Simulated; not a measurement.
# ReCl2, a composed functional: a self-consistent calculation at fixed positions

Program: an electronic-structure code (development build), plane waves with its own PAW datasets. The cell is a known structure type with other elements put in, at an estimated volume. It was generated, and needn't be a real material.

## Input

Lengths are in Å, energies in eV and positions fractional. Keys for the starting density, mixing and convergence are left out.

```yaml
crystal:
  lattice:
    - [1.82048358, 3.15316846, 0.0]
    - [-1.82048358, 3.15316846, 0.0]
    - [0.0, 0.0, 5.89634251]
  atoms:
    - { symbol: Re, position: [0.0, 0.0, 0.0], spin: 2.0 }
    - { symbol: Cl, position: [0.3333, 0.3334, 0.25] }
    - { symbol: Cl, position: [0.6667, 0.6666, 0.75] }
kpoints:
  mp_grid: { grid: [6, 6, 3], shift: [0, 0, 0] }
magnetization:
  spin_polarized: true
scf:
  occupations: { method: fermi_dirac, width: 0.0139 }
hamiltonian:
  pseudopotentials: { kind: paw }
  xc: { preset: r2scan0, exx: 0.384 }
basis:
  ecutwfc: 500
```

## Result

- Free energy: -13041.1237 eV per cell, -4347.0412 eV per atom (its zero depends on the PAW datasets)
- Energy extrapolated to zero smearing: -13041.1237 eV per cell
- Valence electrons: 29
- k-points at the start of the run: 34
- Spin: collinear
- Total spin moment of the cell: about 1.0 μB

Electrons near each atom are the smooth valence density's integral over a sphere (radii in Å: Re 1.40, Cl 1.28). The spheres may overlap, only waves up to 11 Å⁻¹ are summed, and the values aren't ionic charges. The spin moments are the program's own, from other spheres that don't overlap.

| Atom | Electrons | Spin moment, μB |
|---|---|---|
| Re 1 | 13.30 | 0.76 |
| Cl 2 | 6.28 | 0.00 |
| Cl 3 | 6.28 | 0.00 |

Long-wave Fourier components of the smooth valence density, as its integral over the cell times exp(-iG·r), in electrons:

| h k l | d, Å | Re | Im |
|---|---|---|---|
| 0 0 1 | 5.896 | 12.6 | 0.00 |
| 0 1 0 | 3.153 | 4.87 | 0.00 |
| 1 0 0 | 3.153 | 4.88 | 0.00 |
| 1 1 0 | 3.153 | 4.88 | 0.00 |
| 0 0 2 | 2.948 | 1.42 | 0.00 |
| 0 1 1 | 2.781 | 2.23 | 0.00 |
| 0 1 -1 | 2.781 | 12.8 | 0.00 |
| 1 0 1 | 2.781 | 2.23 | 0.00 |
| 1 0 -1 | 2.781 | 12.8 | 0.00 |
| 1 1 1 | 2.781 | 12.8 | 0.00 |
| 1 1 -1 | 2.781 | 2.23 | 0.00 |
| 0 1 2 | 2.154 | 7.12 | 0.00 |
| 0 1 -2 | 2.154 | 7.02 | 0.00 |
| 1 0 2 | 2.154 | 7.12 | 0.00 |

This state isn't known to be the ground state.
